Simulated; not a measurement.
# Re2Lu2Cd2Te6, LDA: a self-consistent calculation at fixed positions

Program: an electronic-structure code (development build), plane waves with its own PAW datasets. The cell is a known structure type with other elements put in, at an estimated volume. It was generated, and needn't be a real material.

## Input

Lengths are in Å, energies in eV and positions fractional. Keys for the starting density, mixing and convergence are left out.

```yaml
crystal:
  lattice:
    - [4.181716, 0.0, 0.0]
    - [2.090858, -7.876735, 0.0]
    - [0.0, 0.0, -10.968957]
  atoms:
    - { symbol: Re, position: [0.25203, 0.49594, 0.75] }
    - { symbol: Re, position: [0.74797, 0.50406, 0.25] }
    - { symbol: Lu, position: [0.0, 0.0, 0.5] }
    - { symbol: Lu, position: [0.0, 0.0, 0.0] }
    - { symbol: Cd, position: [0.45912, 0.08176, 0.25] }
    - { symbol: Cd, position: [0.54088, 0.91824, 0.75] }
    - { symbol: Te, position: [0.06366, 0.87268, 0.25] }
    - { symbol: Te, position: [0.93634, 0.12732, 0.75] }
    - { symbol: Te, position: [0.377, 0.246, 0.45543] }
    - { symbol: Te, position: [0.623, 0.754, 0.95543] }
    - { symbol: Te, position: [0.623, 0.754, 0.54457] }
    - { symbol: Te, position: [0.377, 0.246, 0.04457] }
kpoints:
  mp_grid: { grid: [5, 3, 2], shift: [0.0, 0.5, 0.0] }
magnetization:
  spin_polarized: false
scf:
  occupations: { method: fermi_dirac, width: 0.0286 }
  lower_state_search: "off"
hamiltonian:
  pseudopotentials: { kind: paw }
  xc: lda
basis:
  ecutwfc: 420
```

## Result

- Free energy: -107387.8156 eV per cell, -8948.9846 eV per atom (its zero depends on the PAW datasets)
- Energy extrapolated to zero smearing: -107387.7712 eV per cell
- Valence electrons: 216
- k-points at the start of the run: 16
- Spin: not polarised

Electrons near each atom are the smooth valence density's integral over a sphere (radii in Å: Re 1.40, Lu 1.40, Cd 1.40, Te 1.40). The spheres may overlap, only waves up to 11 Å⁻¹ are summed, and the values aren't ionic charges.

| Atom | Electrons |
|---|---|
| Re 1 | 12.91 |
| Re 2 | 12.91 |
| Lu 3 | 23.03 |
| Lu 4 | 23.03 |
| Cd 5 | 19.06 |
| Cd 6 | 19.06 |
| Te 7 | 14.26 |
| Te 8 | 14.26 |
| Te 9 | 14.19 |
| Te 10 | 14.19 |
| Te 11 | 14.19 |
| Te 12 | 14.19 |

Long-wave Fourier components of the smooth valence density, as its integral over the cell times exp(-iG·r), in electrons:

| h k l | d, Å | Re | Im |
|---|---|---|---|
| 0 1 0 | 7.877 | 73.7 | 0.00 |
| 0 1 1 | 6.398 | -12.5 | 0.00 |
| 0 1 -1 | 6.398 | 12.5 | 0.00 |
| 0 0 2 | 5.484 | 2.86 | 0.00 |
| 0 1 2 | 4.501 | 18.8 | 0.00 |
| 0 1 -2 | 4.501 | 18.8 | 0.00 |
| 1 0 0 | 4.042 | -3.06 | 0.00 |
| 1 1 0 | 4.042 | -3.06 | 0.00 |
| 0 2 0 | 3.938 | 29.5 | 0.00 |
| 1 0 1 | 3.792 | -5.11 | 0.00 |
| 1 0 -1 | 3.792 | 5.11 | 0.00 |
| 1 1 1 | 3.792 | 5.11 | 0.00 |
| 1 1 -1 | 3.792 | -5.11 | 0.00 |
| 0 2 1 | 3.707 | -5.53 | 0.00 |

This state isn't known to be the ground state.
